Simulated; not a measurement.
# SeRb2Cl6, a composed functional: a self-consistent calculation at fixed positions

Program: an electronic-structure code (development build), plane waves with its own PAW datasets. The cell is a slab in vacuum. It was generated, and needn't be a real material.

## Input

Lengths are in Å, energies in eV and positions fractional. Keys for the starting density, mixing and convergence are left out.

```yaml
crystal:
  lattice:
    - [6.939605, 0.0, 0.0]
    - [-3.34785, -5.920295, 0.0]
    - [0.0, 0.0, 19.90822417]
  atoms:
    - { symbol: Se, position: [0.173907, 0.835305, 0.49935681] }
    - { symbol: Rb, position: [0.50537, 0.50508, 0.57304077] }
    - { symbol: Rb, position: [0.837432, 0.165211, 0.42695923] }
    - { symbol: Cl, position: [0.013877, 0.009969, 0.56634965] }
    - { symbol: Cl, position: [0.008918, 0.508768, 0.56679298] }
    - { symbol: Cl, position: [0.330951, 0.673208, 0.42965312] }
    - { symbol: Cl, position: [0.328789, 0.15565, 0.42865341] }
    - { symbol: Cl, position: [0.843812, 0.670564, 0.43082807] }
    - { symbol: Cl, position: [0.496392, 0.001679, 0.56774585] }
kpoints:
  mp_grid: { grid: [3, 3, 1], shift: [0.5, 0.0, 0.0] }
magnetization:
  spin_polarized: false
scf:
  occupations: { method: fermi_dirac }
  lower_state_search: "off"
hamiltonian:
  pseudopotentials: { kind: paw }
  xc: { exchange: { pbe: 0.57, rpbe: 0.43 }, correlation: pbesol }
efield:
  axis: 3
  dipole_correction: true
basis:
  ecutwfc: 420
```

## Result

- Free energy: -18546.3425 eV per cell, -2060.7047 eV per atom (its zero depends on the PAW datasets)
- Energy extrapolated to zero smearing: -18546.3425 eV per cell
- Valence electrons: 76
- k-points at the start of the run: 5
- Spin: not polarised

Electrons near each atom are the smooth valence density's integral over a sphere (radii in Å: Se 1.40, Rb 1.40, Cl 1.28). The spheres may overlap, only waves up to 11 Å⁻¹ are summed, and the values aren't ionic charges.

| Atom | Electrons |
|---|---|
| Se 1 | 14.95 |
| Rb 2 | 7.45 |
| Rb 3 | 7.45 |
| Cl 4 | 6.21 |
| Cl 5 | 6.22 |
| Cl 6 | 6.21 |
| Cl 7 | 6.21 |
| Cl 8 | 6.20 |
| Cl 9 | 6.21 |

Long-wave Fourier components of the smooth valence density, as the integral over the cell of the density times exp(-iG·r), in electrons:

| h k l | d, Å | Re | Im |
|---|---|---|---|
| 0 0 1 | 19.908 | -69.2 | -0.46 |
| 0 0 2 | 9.954 | 51.0 | 0.67 |
| 0 0 3 | 6.636 | -27.3 | -0.49 |
| 1 0 0 | 6.041 | 6.67 | -12.8 |
| 1 -1 0 | 5.933 | -7.36 | -11.7 |
| 0 1 0 | 5.920 | 7.40 | 11.7 |
| 1 0 1 | 5.780 | -6.22 | 11.4 |
| 1 0 -1 | 5.780 | -7.14 | 13.8 |
| 1 -1 1 | 5.686 | 7.73 | 12.7 |
| 1 -1 -1 | 5.686 | 6.92 | 10.5 |
| 0 1 1 | 5.675 | -7.65 | -12.9 |
| 0 1 -1 | 5.675 | -7.01 | -10.4 |
| 1 0 2 | 5.164 | 5.89 | -10.1 |
| 1 0 -2 | 5.164 | 7.46 | -14.2 |

This state isn't known to be the ground state.
